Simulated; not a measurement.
# Y2C2I2HfP, a composed functional: a self-consistent calculation at fixed positions

Program: an electronic-structure code (development build), plane waves with its own PAW datasets. The cell is a stack of two films. It was generated, and needn't be a real material.

## Input

Lengths are in Å, energies in eV and positions fractional. Keys for the starting density, mixing and convergence are left out.

```yaml
crystal:
  lattice:
    - [3.991744, 0.016704, 0.005672]
    - [-1.90669, -3.422958, 0.016004]
    - [0.020737, -0.080397, 14.600041]
  atoms:
    - { symbol: "Y", position: [0.449689, 0.82657, 0.277143] }
    - { symbol: "Y", position: [0.945356, 0.572256, 0.494031] }
    - { symbol: C, position: [0.010965, 0.132755, 0.354348] }
    - { symbol: C, position: [0.360163, 0.294718, 0.40771] }
    - { symbol: I, position: [0.598736, 0.891562, 0.636388] }
    - { symbol: I, position: [0.84062, 0.526594, 0.125277] }
    - { symbol: Hf, position: [0.18804, 0.42947, 0.947915] }
    - { symbol: P, position: [0.499275, 0.122923, 0.835669] }
kpoints:
  mp_grid: { grid: [5, 5, 2], shift: [0.0, 0.0, 0.0] }
magnetization:
  spin_polarized: false
scf:
  occupations: { method: gaussian, width: 0.0134 }
  lower_state_search: "off"
hamiltonian:
  pseudopotentials: { kind: paw }
  xc:
    exchange: { pbe: { weight: 1.0, kappa: 1.283, mu: 0.2231 } }
    correlation: pbe
basis:
  ecutwfc: 420
```

## Result

- Free energy: -39760.7137 eV per cell, -4970.0892 eV per atom (its zero depends on the PAW datasets)
- Energy extrapolated to zero smearing: -39760.7129 eV per cell
- Valence electrons: 95
- k-points at the start of the run: 26
- Spin: not polarised

Electrons near each atom are the smooth valence density's integral over a sphere (radii in Å: Y 1.40, C 1.06, I 1.40, Hf 1.40, P 1.39). The spheres may overlap, only waves up to 11 Å⁻¹ are summed, and the values aren't ionic charges.

| Atom | Electrons |
|---|---|
| Y 1 | 8.95 |
| Y 2 | 8.84 |
| C 3 | 3.94 |
| C 4 | 3.92 |
| I 5 | 15.17 |
| I 6 | 15.17 |
| Hf 7 | 23.64 |
| P 8 | 4.25 |

Long-wave Fourier components of the smooth valence density, as its integral over the cell times exp(-iG·r), in electrons:

| h k l | d, Å | Re | Im |
|---|---|---|---|
| 0 0 1 | 14.599 | 9.36 | -2.91 |
| 0 0 2 | 7.300 | 15.7 | -1.28 |
| 0 0 3 | 4.866 | 10.0 | 17.6 |
| 0 0 4 | 3.650 | -12.7 | 17.6 |
| 1 0 0 | 3.479 | 2.56 | -3.21 |
| 0 1 0 | 3.415 | -19.0 | 2.73 |
| 1 -1 0 | 3.413 | -12.1 | 18.2 |
| 1 0 1 | 3.390 | 15.4 | -20.5 |
| 1 0 -1 | 3.378 | 6.59 | -7.25 |
| 0 1 1 | 3.333 | -21.6 | -5.09 |
| 1 -1 -1 | 3.326 | 15.6 | 4.32 |
| 1 -1 1 | 3.321 | -14.4 | 7.07 |
| 0 1 -1 | 3.317 | -25.9 | -18.2 |
| 1 0 2 | 3.150 | 43.3 | -6.57 |

This state isn't known to be the ground state.
